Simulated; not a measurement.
# Bi2YIO4, PBE: a self-consistent calculation at fixed positions

Program: an electronic-structure code (development build), plane waves with its own PAW datasets. The cell is a known structure type with other elements put in, then strained and with its atoms displaced. It was generated, and needn't be a real material.

## Input

Lengths are in Å, energies in eV and positions fractional. Keys for the starting density, mixing and convergence are left out.

```yaml
crystal:
  lattice:
    - [3.989091, -0.056483, -0.026296]
    - [-0.056483, 3.958699, -0.026974]
    - [-0.063828, -0.065473, 9.534311]
  atoms:
    - { symbol: Bi, position: [0.495043, 0.54021, 0.734305] }
    - { symbol: Bi, position: [0.53578, 0.505685, 0.269343] }
    - { symbol: "Y", position: [0.03768, 0.984433, 0.009235] }
    - { symbol: I, position: [0.018929, 0.922656, 0.505334] }
    - { symbol: O, position: [0.523807, 0.029867, 0.854969] }
    - { symbol: O, position: [0.982955, 0.461181, 0.864839] }
    - { symbol: O, position: [0.47995, 0.025821, 0.154044] }
    - { symbol: O, position: [0.954698, 0.519161, 0.157379] }
kpoints:
  mp_grid: { grid: [5, 5, 2], shift: [0.5, 0.0, 0.0] }
magnetization:
  spin_polarized: false
scf:
  occupations: { method: fermi_dirac }
  lower_state_search: "off"
hamiltonian:
  pseudopotentials: { kind: paw }
  xc: pbe
basis:
  ecutwfc: 420
```

## Result

- Free energy: -38428.7870 eV per cell, -4803.5984 eV per atom (its zero depends on the PAW datasets)
- Energy extrapolated to zero smearing: -38428.7870 eV per cell
- Valence electrons: 82
- k-points at the start of the run: 26
- Spin: not polarised

Electrons near each atom are the smooth valence density's integral over a sphere (radii in Å: Bi 1.40, Y 1.40, I 1.40, O 0.95). The spheres may overlap, only waves up to 11 Å⁻¹ are summed, and the values aren't ionic charges.

| Atom | Electrons |
|---|---|
| Bi 1 | 12.64 |
| Bi 2 | 12.85 |
| Y 3 | 8.83 |
| I 4 | 15.14 |
| O 5 | 5.63 |
| O 6 | 5.61 |
| O 7 | 5.68 |
| O 8 | 5.72 |

Long-wave Fourier components of the smooth valence density, as the integral over the cell of the density times exp(-iG·r), in electrons:

| h k l | d, Å | Re | Im |
|---|---|---|---|
| 0 0 1 | 9.533 | 4.96 | -0.68 |
| 0 0 2 | 4.766 | -6.61 | -0.67 |
| 1 0 0 | 3.988 | -0.74 | 0.93 |
| 0 1 0 | 3.957 | -1.70 | 6.85 |
| 1 0 -1 | 3.697 | -5.23 | 1.26 |
| 0 1 -1 | 3.673 | -1.41 | -7.28 |
| 1 0 1 | 3.661 | -1.32 | 0.64 |
| 0 1 1 | 3.637 | -2.65 | -6.09 |
| 0 0 3 | 3.178 | -17.0 | 2.49 |
| 1 0 -2 | 3.079 | 32.6 | -3.14 |
| 0 1 -2 | 3.066 | 27.0 | 5.26 |
| 1 0 2 | 3.038 | 29.8 | -5.64 |
| 0 1 2 | 3.024 | 31.4 | 1.72 |
| 1 -1 0 | 2.850 | 10.1 | -8.98 |

This state isn't known to be the ground state.
